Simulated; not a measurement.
# CSH4, a composed functional: a self-consistent calculation at fixed positions

Program: an electronic-structure code (development build), plane waves with its own PAW datasets. The system is an isolated atom, molecule or cluster in a periodic box.

## Input

Lengths are in Å, energies in eV and positions fractional. Keys for the starting density, mixing and convergence are left out.

```yaml
crystal:
  lattice:
    - [13.488902, 0.0, 0.0]
    - [0.0, 12.473078, 0.0]
    - [0.0, 0.0, 12.408425]
  atoms:
    - { symbol: C, position: [0.45136363, 0.484094166, 0.495905512] }
    - { symbol: S, position: [0.51912222, 0.580569521, 0.578384129] }
    - { symbol: H, position: [0.387843948, 0.45733757, 0.539627289] }
    - { symbol: H, position: [0.497073778, 0.419430479, 0.476681944] }
    - { symbol: H, position: [0.428467878, 0.522038783, 0.421615871] }
    - { symbol: H, position: [0.612156052, 0.541291429, 0.555166202] }
kpoints:
  mp_grid: { grid: [1, 1, 1], shift: [0, 0, 0] }
magnetization:
  spin_polarized: false
scf:
  occupations: { method: fermi_dirac, width: 0.0305 }
hamiltonian:
  pseudopotentials: { kind: paw }
  xc:
    exchange: hjs_pbesol
    correlation: pbesol
    exx: { coeff: 0.185, omega: 0.29 }
basis:
  ecutwfc: 420
```

## Result

- Free energy: -1200.0770 eV per cell, -200.0128 eV per atom (its zero depends on the PAW datasets)
- Valence electrons: 14
- k-points at the start of the run: 1
- Spin: not polarised

Electrons near each atom are the smooth valence density's integral over a sphere (radii in Å: C 1.06, S 1.32, H 0.66). The spheres may overlap, only waves up to 11 Å⁻¹ are summed, and the values aren't ionic charges.

| Atom | Electrons |
|---|---|
| C 1 | 4.58 |
| S 2 | 5.61 |
| H 3 | 0.90 |
| H 4 | 0.93 |
| H 5 | 0.89 |
| H 6 | 0.73 |

Long-wave Fourier components of the smooth valence density, as its integral over the cell times exp(-iG·r), in electrons:

| h k l | d, Å | Re | Im |
|---|---|---|---|
| 1 0 0 | 13.489 | -12.8 | -0.91 |
| 0 1 0 | 12.473 | -12.5 | 2.14 |
| 0 0 1 | 12.408 | -12.5 | 2.64 |
| 1 1 0 | 9.158 | 10.7 | -1.05 |
| 1 -1 0 | 9.158 | 12.1 | 3.00 |
| 1 0 1 | 9.132 | 10.9 | -1.49 |
| 1 0 -1 | 9.132 | 12.1 | 3.40 |
| 0 1 1 | 8.797 | 9.94 | -3.87 |
| 0 1 -1 | 8.797 | 12.5 | 0.50 |
| 1 1 1 | 7.368 | -7.84 | 2.37 |
| 1 1 -1 | 7.368 | -11.4 | -1.19 |
| 1 -1 1 | 7.368 | -11.6 | -0.35 |
| 1 -1 -1 | 7.368 | -10.2 | -4.85 |
| 2 0 0 | 6.745 | 9.81 | 1.57 |

This state isn't known to be the ground state.
